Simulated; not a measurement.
# Na2B2Hg, r2SCAN: a self-consistent calculation at fixed positions

Program: an electronic-structure code (development build), plane waves with its own PAW datasets. The cell is a known structure type with other elements put in, then strained and with its atoms displaced. It was generated, and needn't be a real material.

## Input

Lengths are in Å, energies in eV and positions fractional. Keys for the starting density, mixing and convergence are left out.

```yaml
crystal:
  lattice:
    - [0.008197, 3.385609, -0.040024]
    - [3.329666, 0.008197, -0.046988]
    - [1.760436, 1.774845, -6.483958]
  atoms:
    - { symbol: Na, position: [0.289421, 0.294444, 0.365189] }
    - { symbol: Na, position: [0.721798, 0.720629, 0.650527] }
    - { symbol: B, position: [0.080125, 0.110429, 0.720307] }
    - { symbol: B, position: [0.896671, 0.926305, 0.237827] }
    - { symbol: Hg, position: [0.974638, 0.987792, 0.9748] }
kpoints:
  mp_grid: { grid: [6, 6, 3], shift: [0.0, 0.0, 0.0] }
magnetization:
  spin_polarized: false
scf:
  occupations: { method: gaussian, width: 0.0281 }
  lower_state_search: "off"
hamiltonian:
  pseudopotentials: { kind: paw }
  xc: r2scan
basis:
  ecutwfc: 500
```

## Result

- Free energy: -17105.8193 eV per cell, -3421.1639 eV per atom (its zero depends on the PAW datasets)
- Energy extrapolated to zero smearing: -17105.8182 eV per cell
- Valence electrons: 44
- k-points at the start of the run: 56
- Spin: not polarised

Electrons near each atom are the smooth valence density's integral over a sphere (radii in Å: Na 1.40, B 1.15, Hg 1.40). The spheres may overlap, only waves up to 11 Å⁻¹ are summed, and the values aren't ionic charges.

| Atom | Electrons |
|---|---|
| Na 1 | 8.68 |
| Na 2 | 8.76 |
| B 3 | 3.86 |
| B 4 | 3.31 |
| Hg 5 | 19.71 |

Long-wave Fourier components of the smooth valence density, as its integral over the cell times exp(-iG·r), in electrons:

| h k l | d, Å | Re | Im |
|---|---|---|---|
| 0 0 1 | 6.437 | 7.00 | 3.29 |
| 1 0 1 | 3.293 | 5.53 | 5.28 |
| 1 0 0 | 3.255 | 12.9 | 2.38 |
| 0 1 1 | 3.245 | 5.98 | 3.99 |
| 0 0 2 | 3.219 | 6.60 | 3.62 |
| 0 1 0 | 3.201 | 12.5 | 0.82 |
| 1 0 2 | 2.689 | 20.6 | 2.80 |
| 0 1 2 | 2.667 | 20.8 | 2.16 |
| 1 0 -1 | 2.627 | 20.9 | 0.20 |
| 0 1 -1 | 2.595 | 20.8 | -0.56 |
| 1 1 1 | 2.378 | 21.2 | 2.52 |
| 1 -1 0 | 2.368 | 23.3 | 1.30 |
| 1 1 2 | 2.258 | 4.42 | 5.14 |
| 1 -1 -1 | 2.225 | 1.53 | -1.18 |

This state isn't known to be the ground state.
